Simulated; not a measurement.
# Gd4Si4, PBE: a self-consistent calculation at fixed positions

Program: an electronic-structure code (development build), plane waves with its own PAW datasets. The cell is strained, with displaced atoms. It was generated, and needn't be a real material.

## Input

Lengths are in Å, energies in eV and positions fractional. Keys for the starting density, mixing and convergence are left out.

```yaml
crystal:
  lattice:
    - [8.097294, 0.045452, -0.054789]
    - [0.021994, 4.013063, 0.03163]
    - [-0.039534, 0.047167, 5.880105]
  atoms:
    - { symbol: Gd, position: [0.181981, 0.221004, 0.424604] }
    - { symbol: Gd, position: [0.317001, 0.712013, 0.86542] }
    - { symbol: Gd, position: [0.680508, 0.228743, 0.122268] }
    - { symbol: Gd, position: [0.788375, 0.723432, 0.626229] }
    - { symbol: Si, position: [0.523802, 0.272234, 0.620696] }
    - { symbol: Si, position: [0.937427, 0.745524, 0.088807] }
    - { symbol: Si, position: [0.031358, 0.199728, 0.829013] }
    - { symbol: Si, position: [0.444627, 0.770051, 0.368446] }
kpoints:
  mp_grid: { grid: [3, 5, 3], shift: [0.5, 0.0, 0.5] }
magnetization:
  spin_polarized: false
scf:
  occupations: { method: fermi_dirac }
  lower_state_search: "off"
hamiltonian:
  pseudopotentials: { kind: paw }
  xc: pbe
basis:
  ecutwfc: 420
```

## Result

- Free energy: -39848.9787 eV per cell, -4981.1223 eV per atom (its zero depends on the PAW datasets)
- Energy extrapolated to zero smearing: -39847.3200 eV per cell
- Valence electrons: 88
- k-points at the start of the run: 23
- Spin: not polarised

Electrons near each atom are the smooth valence density's integral over a sphere (radii in Å: Gd 1.40, Si 1.40). The spheres may overlap, only waves up to 11 Å⁻¹ are summed, and the values aren't ionic charges.

| Atom | Electrons |
|---|---|
| Gd 1 | 15.91 |
| Gd 2 | 15.87 |
| Gd 3 | 15.86 |
| Gd 4 | 15.88 |
| Si 5 | 3.40 |
| Si 6 | 3.26 |
| Si 7 | 3.32 |
| Si 8 | 3.34 |

Long-wave Fourier components of the smooth valence density, as its integral over the cell times exp(-iG·r), in electrons:

| h k l | d, Å | Re | Im |
|---|---|---|---|
| 1 0 0 | 8.096 | -3.02 | 0.88 |
| 0 0 1 | 5.879 | -3.46 | 5.68 |
| 1 0 -1 | 4.788 | -12.2 | 2.86 |
| 1 0 1 | 4.727 | -6.22 | 3.93 |
| 2 0 0 | 4.048 | -30.3 | -2.67 |
| 0 1 0 | 4.013 | -0.56 | -0.09 |
| 1 1 0 | 3.611 | 0.47 | -1.90 |
| 1 -1 0 | 3.579 | 2.44 | 1.60 |
| 2 0 -1 | 3.356 | 21.5 | 7.30 |
| 0 1 1 | 3.339 | -26.2 | -3.25 |
| 2 0 1 | 3.313 | -15.0 | -0.04 |
| 0 1 -1 | 3.290 | 24.0 | 7.24 |
| 1 1 1 | 3.089 | 30.2 | 6.62 |
| 1 -1 -1 | 3.085 | -25.4 | -1.39 |

This state isn't known to be the ground state.
